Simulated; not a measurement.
# K4Zr2, PBE: a self-consistent calculation at fixed positions

Program: an electronic-structure code (development build), plane waves with its own PAW datasets. The cell matches entry 2310733 of the Crystallography Open Database, at 0.976 times its volume per atom.

## Input

Lengths are in Å, energies in eV and positions fractional. Keys for the starting density, mixing and convergence are left out.

```yaml
crystal:
  lattice:
    - [3.273724, 5.664534, 0.0]
    - [3.273724, -5.664534, 0.0]
    - [0.0, 0.0, -6.904581]
  atoms:
    - { symbol: K, position: [0.6667, 0.3333, 0.75] }
    - { symbol: K, position: [0.3333, 0.6667, 0.25] }
    - { symbol: Zr, position: [0.3333, 0.6667, 0.75] }
    - { symbol: Zr, position: [0.6667, 0.3333, 0.25] }
    - { symbol: K, position: [0.0, 0.0, 0.0] }
    - { symbol: K, position: [0.0, 0.0, 0.5] }
kpoints:
  mp_grid: { grid: [3, 3, 3], shift: [0.0, 0.0, 0.0] }
magnetization:
  spin_polarized: false
scf:
  occupations: { method: fermi_dirac, width: 0.0321 }
  lower_state_search: "off"
hamiltonian:
  pseudopotentials: { kind: paw }
  xc: pbe
basis:
  ecutwfc: 420
```

## Result

- Free energy: -14510.1875 eV per cell, -2418.3646 eV per atom (its zero depends on the PAW datasets)
- Energy extrapolated to zero smearing: -14510.1725 eV per cell
- Valence electrons: 60
- k-points at the start of the run: 8
- Spin: not polarised

Electrons near each atom are the smooth valence density's integral over a sphere (radii in Å: K 1.40, Zr 1.40). The spheres may overlap, only waves up to 11 Å⁻¹ are summed, and the values aren't ionic charges.

| Atom | Electrons |
|---|---|
| K 1 | 7.88 |
| K 2 | 7.88 |
| Zr 3 | 9.76 |
| Zr 4 | 9.76 |
| K 5 | 7.85 |
| K 6 | 7.85 |

Long-wave Fourier components of the smooth valence density, as its integral over the cell times exp(-iG·r), in electrons:

| h k l | d, Å | Re | Im |
|---|---|---|---|
| 0 1 0 | 5.669 | -2.26 | 0.00 |
| 1 0 0 | 5.669 | -2.26 | 0.00 |
| 1 -1 0 | 5.665 | -2.28 | 0.00 |
| 0 1 1 | 4.381 | -2.83 | 0.00 |
| 0 1 -1 | 4.381 | 2.83 | 0.00 |
| 1 0 1 | 4.381 | 2.83 | 0.00 |
| 1 0 -1 | 4.381 | -2.83 | 0.00 |
| 1 -1 1 | 4.379 | -2.83 | 0.00 |
| 1 -1 -1 | 4.379 | 2.83 | 0.00 |
| 0 0 2 | 3.452 | -13.0 | 0.00 |
| 1 1 0 | 3.274 | 34.3 | 0.00 |
| 1 -2 0 | 3.271 | 34.2 | 0.00 |
| 2 -1 0 | 3.271 | 34.2 | 0.00 |
| 0 1 2 | 2.949 | 20.6 | 0.00 |

This state isn't known to be the ground state.
